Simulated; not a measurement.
# Re2Li4Zn6, r2SCAN: a self-consistent calculation at fixed positions

Program: an electronic-structure code (development build), plane waves with its own PAW datasets. The cell is a known structure type with other elements put in, at an estimated volume. It was generated, and needn't be a real material.

## Input

Lengths are in Å, energies in eV and positions fractional. Keys for the starting density, mixing and convergence are left out.

```yaml
crystal:
  lattice:
    - [5.41935905, 0.0, 0.0]
    - [-2.70967953, 4.6933039, 0.0]
    - [-2.70967953, 1.564431, 5.37382219]
  atoms:
    - { symbol: Re, position: [0.0, 0.0, 0.0] }
    - { symbol: Re, position: [0.5, 0.5, 0.5] }
    - { symbol: Li, position: [0.312, 0.688, 0.936] }
    - { symbol: Li, position: [0.812, 0.188, 0.436] }
    - { symbol: Li, position: [0.169, 0.831, 0.507] }
    - { symbol: Li, position: [0.669, 0.331, 0.007] }
    - { symbol: Zn, position: [0.8971, 0.7369, 0.7653] }
    - { symbol: Zn, position: [0.2631, 0.3949, 0.7653] }
    - { symbol: Zn, position: [0.6051, 0.1029, 0.7653] }
    - { symbol: Zn, position: [0.7631, 0.6029, 0.2653] }
    - { symbol: Zn, position: [0.1051, 0.2369, 0.2653] }
    - { symbol: Zn, position: [0.3971, 0.8949, 0.2653] }
kpoints:
  mp_grid: { grid: [4, 4, 4], shift: [0.0, 0.0, 0.5] }
magnetization:
  spin_polarized: false
scf:
  occupations: { method: fermi_dirac }
  lower_state_search: "off"
hamiltonian:
  pseudopotentials: { kind: paw }
  xc: r2scan
basis:
  ecutwfc: 500
```

## Result

- Free energy: -42520.7226 eV per cell, -3543.3935 eV per atom (its zero depends on the PAW datasets)
- Energy extrapolated to zero smearing: -42520.6364 eV per cell
- Valence electrons: 114
- k-points at the start of the run: 10
- Spin: not polarised

Electrons near each atom are the smooth valence density's integral over a sphere (radii in Å: Re 1.40, Li 1.40, Zn 1.40). The spheres may overlap, only waves up to 11 Å⁻¹ are summed, and the values aren't ionic charges.

| Atom | Electrons |
|---|---|
| Re 1 | 14.68 |
| Re 2 | 14.68 |
| Li 3 | 3.70 |
| Li 4 | 3.70 |
| Li 5 | 3.85 |
| Li 6 | 3.85 |
| Zn 7 | 12.27 |
| Zn 8 | 12.27 |
| Zn 9 | 12.27 |
| Zn 10 | 12.27 |
| Zn 11 | 12.27 |
| Zn 12 | 12.27 |

Long-wave Fourier components of the smooth valence density, as its integral over the cell times exp(-iG·r), in electrons:

| h k l | d, Å | Re | Im |
|---|---|---|---|
| 0 1 1 | 4.056 | 20.2 | -2.55 |
| 1 0 -1 | 4.056 | 20.2 | 2.55 |
| 1 -1 0 | 4.056 | 20.2 | -2.55 |
| 0 1 -1 | 3.058 | 11.5 | 1.34 |
| 1 0 1 | 3.058 | 11.5 | -1.34 |
| 1 -1 -2 | 3.058 | 11.5 | 1.34 |
| 2 -1 -1 | 2.710 | -1.60 | 0.00 |
| 1 1 0 | 2.710 | -1.60 | 0.00 |
| 1 -2 -1 | 2.710 | -1.60 | 0.00 |
| 0 0 2 | 2.687 | -26.0 | 11.4 |
| 1 1 1 | 2.420 | -37.3 | 3.65 |
| 1 1 -1 | 2.420 | 37.3 | 3.65 |
| 1 -2 0 | 2.420 | -37.3 | 3.65 |
| 1 -2 -2 | 2.420 | 37.3 | 3.65 |

This state isn't known to be the ground state.
